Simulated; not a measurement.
# Cs2CdCl4, PBE: a self-consistent calculation at fixed positions

Program: an electronic-structure code (development build), plane waves with its own PAW datasets. The cell is a slab in vacuum. It was generated, and needn't be a real material.

## Input

Lengths are in Å, energies in eV and positions fractional. Keys for the starting density, mixing and convergence are left out.

```yaml
crystal:
  lattice:
    - [5.113082, 0.0, 0.0]
    - [2.556252, -8.59378, 0.0]
    - [0.0, 0.0, 14.317825]
  atoms:
    - { symbol: Cs, position: [0.261931, 0.447286, 0.330516] }
    - { symbol: Cs, position: [0.634738, 0.744924, 0.063985] }
    - { symbol: Cd, position: [0.973419, 0.108275, 0.191848] }
    - { symbol: Cl, position: [0.075343, 0.838964, 0.2406] }
    - { symbol: Cl, position: [0.808793, 0.372788, 0.145783] }
    - { symbol: Cl, position: [0.454333, 0.110058, 0.191476] }
    - { symbol: Cl, position: [0.958336, 0.014092, 0.023442] }
kpoints:
  mp_grid: { grid: [4, 2, 1], shift: [0.0, 0.5, 0.0] }
magnetization:
  spin_polarized: false
scf:
  occupations: { method: fermi_dirac }
  lower_state_search: "off"
hamiltonian:
  pseudopotentials: { kind: paw }
  xc: pbe
basis:
  ecutwfc: 420
```

## Result

- Free energy: -23923.5201 eV per cell, -3417.6457 eV per atom (its zero depends on the PAW datasets)
- Energy extrapolated to zero smearing: -23923.5201 eV per cell
- Valence electrons: 66
- k-points at the start of the run: 4
- Spin: not polarised

Electrons near each atom are the smooth valence density's integral over a sphere (radii in Å: Cs 1.40, Cd 1.40, Cl 1.28). The spheres may overlap, only waves up to 11 Å⁻¹ are summed, and the values aren't ionic charges.

| Atom | Electrons |
|---|---|
| Cs 1 | 6.67 |
| Cs 2 | 6.68 |
| Cd 3 | 18.80 |
| Cl 4 | 6.23 |
| Cl 5 | 6.24 |
| Cl 6 | 6.25 |
| Cl 7 | 6.21 |

Long-wave Fourier components of the smooth valence density, as its integral over the cell times exp(-iG·r), in electrons:

| h k l | d, Å | Re | Im |
|---|---|---|---|
| 0 0 1 | 14.318 | 24.8 | -48.6 |
| 0 1 0 | 8.594 | 18.1 | -10.6 |
| 0 1 1 | 7.368 | 1.73 | -13.8 |
| 0 1 -1 | 7.368 | 25.7 | 11.6 |
| 0 0 2 | 7.159 | -19.1 | -24.3 |
| 0 1 2 | 5.500 | -14.0 | -2.89 |
| 0 1 -2 | 5.500 | 0.53 | 26.5 |
| 1 0 0 | 4.901 | 19.4 | 3.84 |
| 1 1 0 | 4.901 | 16.5 | -5.65 |
| 0 0 3 | 4.773 | -13.0 | 6.24 |
| 1 0 1 | 4.637 | 7.21 | -4.54 |
| 1 0 -1 | 4.637 | 7.80 | 26.7 |
| 1 1 1 | 4.637 | 3.89 | -23.2 |
| 1 1 -1 | 4.637 | 10.8 | 3.15 |

This state isn't known to be the ground state.
